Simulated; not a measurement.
# Dy4Se8Rb2Cu2, PBE: a self-consistent calculation at fixed positions

Program: an electronic-structure code (development build), plane waves with its own PAW datasets. The cell matches entry 1521188 of the Crystallography Open Database, at 0.996 times its volume per atom.

## Input

Lengths are in Å, energies in eV and positions fractional. Keys for the starting density, mixing and convergence are left out.

```yaml
crystal:
  lattice:
    - [4.118562, 0.0, 0.0]
    - [2.059281, -7.032726, 0.0]
    - [0.0, 0.0, -14.273194]
  atoms:
    - { symbol: Dy, position: [0.36583, 0.26834, 0.93691] }
    - { symbol: Dy, position: [0.63417, 0.73166, 0.43691] }
    - { symbol: Dy, position: [0.63417, 0.73166, 0.06309] }
    - { symbol: Dy, position: [0.36583, 0.26834, 0.56309] }
    - { symbol: Se, position: [0.0, 0.0, 0.0] }
    - { symbol: Se, position: [0.0, 0.0, 0.5] }
    - { symbol: Rb, position: [0.11032, 0.77936, 0.75] }
    - { symbol: Rb, position: [0.88968, 0.22064, 0.25] }
    - { symbol: Se, position: [0.43042, 0.13916, 0.75] }
    - { symbol: Se, position: [0.56958, 0.86084, 0.25] }
    - { symbol: Se, position: [0.26343, 0.47314, 0.39051] }
    - { symbol: Se, position: [0.73657, 0.52686, 0.89051] }
    - { symbol: Se, position: [0.73657, 0.52686, 0.60949] }
    - { symbol: Se, position: [0.26343, 0.47314, 0.10949] }
    - { symbol: Cu, position: [0.8366, 0.3268, 0.75] }
    - { symbol: Cu, position: [0.1634, 0.6732, 0.25] }
kpoints:
  mp_grid: { grid: [5, 3, 2], shift: [0.5, 0.0, 0.0] }
magnetization:
  spin_polarized: false
scf:
  occupations: { method: fermi_dirac }
  lower_state_search: "off"
hamiltonian:
  pseudopotentials: { kind: paw }
  xc: pbe
basis:
  ecutwfc: 420
```

## Result

- Free energy: -105967.5755 eV per cell, -6622.9735 eV per atom (its zero depends on the PAW datasets)
- Energy extrapolated to zero smearing: -105966.0407 eV per cell
- Valence electrons: 264
- k-points at the start of the run: 16
- Spin: not polarised

Electrons near each atom are the smooth valence density's integral over a sphere (radii in Å: Dy 1.40, Se 1.40, Rb 1.40, Cu 1.40). The spheres may overlap, only waves up to 11 Å⁻¹ are summed, and the values aren't ionic charges.

| Atom | Electrons |
|---|---|
| Dy 1 | 17.85 |
| Dy 2 | 17.85 |
| Dy 3 | 17.85 |
| Dy 4 | 17.85 |
| Se 5 | 15.05 |
| Se 6 | 15.05 |
| Rb 7 | 7.48 |
| Rb 8 | 7.48 |
| Se 9 | 15.15 |
| Se 10 | 15.15 |
| Se 11 | 15.14 |
| Se 12 | 15.14 |
| Se 13 | 15.14 |
| Se 14 | 15.14 |
| Cu 15 | 18.58 |
| Cu 16 | 18.58 |

Long-wave Fourier components of the smooth valence density, as its integral over the cell times exp(-iG·r), in electrons:

| h k l | d, Å | Re | Im |
|---|---|---|---|
| 0 0 2 | 7.137 | 11.0 | 0.00 |
| 0 1 0 | 7.033 | -31.9 | 0.00 |
| 0 1 1 | 6.309 | 60.1 | 0.00 |
| 0 1 -1 | 6.309 | -60.1 | 0.00 |
| 0 1 2 | 5.009 | 7.50 | 0.00 |
| 0 1 -2 | 5.009 | 7.50 | 0.00 |
| 1 0 0 | 3.953 | -16.1 | 0.00 |
| 1 1 0 | 3.953 | -16.1 | 0.00 |
| 0 1 3 | 3.941 | 10.2 | 0.00 |
| 0 1 -3 | 3.941 | -10.2 | 0.00 |
| 1 0 1 | 3.809 | -24.5 | 0.00 |
| 1 0 -1 | 3.809 | 24.5 | 0.00 |
| 1 1 1 | 3.809 | 24.5 | 0.00 |
| 1 1 -1 | 3.809 | -24.5 | 0.00 |

This state isn't known to be the ground state.
